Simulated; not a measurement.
# Li2Hg2Cl2O4, r2SCAN with spin-orbit coupling: a self-consistent calculation at fixed positions

Program: an electronic-structure code (development build), plane waves with its own PAW datasets. The cell is a known structure type with other elements put in, at an estimated volume. It was generated, and needn't be a real material.

## Input

Lengths are in Å, energies in eV and positions fractional. Keys for the starting density, mixing and convergence are left out.

```yaml
crystal:
  lattice:
    - [-5.197426, 0.0, 0.0]
    - [0.0, -5.149396, 0.0]
    - [2.598713, 0.0, 5.738228]
  atoms:
    - { symbol: Li, position: [0.385, 0.75, 0.77] }
    - { symbol: Li, position: [0.615, 0.25, 0.23] }
    - { symbol: Hg, position: [0.09, 0.75, 0.18] }
    - { symbol: Hg, position: [0.91, 0.25, 0.82] }
    - { symbol: Cl, position: [0.75, 0.75, 0.5] }
    - { symbol: Cl, position: [0.25, 0.25, 0.5] }
    - { symbol: O, position: [0.75, 0.0, 0.0] }
    - { symbol: O, position: [0.25, 0.5, 0.0] }
    - { symbol: O, position: [0.25, 0.0, 0.0] }
    - { symbol: O, position: [0.75, 0.5, 0.0] }
kpoints:
  mp_grid: { grid: [4, 4, 3], shift: [0.0, 0.5, 0.0] }
magnetization:
  noncollinear: true
  spin_orbit: true
scf:
  occupations: { method: fermi_dirac, width: 0.1404 }
hamiltonian:
  pseudopotentials: { kind: paw_fr }
  xc: r2scan
basis:
  ecutwfc: 500
```

## Result

- Free energy: -32449.6360 eV per cell, -3244.9636 eV per atom (its zero depends on the PAW datasets)
- Energy extrapolated to zero smearing: -32449.4398 eV per cell
- Valence electrons: 84
- k-points at the start of the run: 14
- Spin: spinor wavefunctions, with every site's spin moment under 0.01 μB

Electrons near each atom are the smooth valence density's integral over a sphere (radii in Å: Li 1.40, Hg 1.40, Cl 1.28, O 0.95). The spheres may overlap, only waves up to 11 Å⁻¹ are summed, and the values aren't ionic charges.

| Atom | Electrons |
|---|---|
| Li 1 | 2.57 |
| Li 2 | 2.57 |
| Hg 3 | 18.68 |
| Hg 4 | 18.68 |
| Cl 5 | 6.16 |
| Cl 6 | 6.16 |
| O 7 | 5.51 |
| O 8 | 5.51 |
| O 9 | 5.51 |
| O 10 | 5.51 |

Long-wave Fourier components of the smooth valence density, as its integral over the cell times exp(-iG·r), in electrons:

| h k l | d, Å | Re | Im |
|---|---|---|---|
| 0 0 1 | 5.738 | 25.9 | 0.00 |
| 1 0 0 | 4.734 | 23.7 | 0.00 |
| 1 0 -1 | 4.734 | 23.7 | 0.00 |
| 0 1 1 | 3.833 | 22.3 | 0.00 |
| 0 1 -1 | 3.833 | -22.3 | 0.00 |
| 1 1 0 | 3.485 | 8.82 | 0.00 |
| 1 1 -1 | 3.485 | -8.82 | 0.00 |
| 1 -1 0 | 3.485 | -8.82 | 0.00 |
| 1 -1 -1 | 3.485 | 8.82 | 0.00 |
| 1 0 1 | 3.081 | -1.26 | 0.00 |
| 1 0 -2 | 3.081 | -1.26 | 0.00 |
| 0 0 2 | 2.869 | 4.91 | 0.00 |
| 1 1 1 | 2.644 | 30.6 | 0.00 |
| 1 1 -2 | 2.644 | -30.6 | 0.00 |

A later search on this cell and these settings reached a state 26 meV per atom lower, so the state above isn't the ground state.
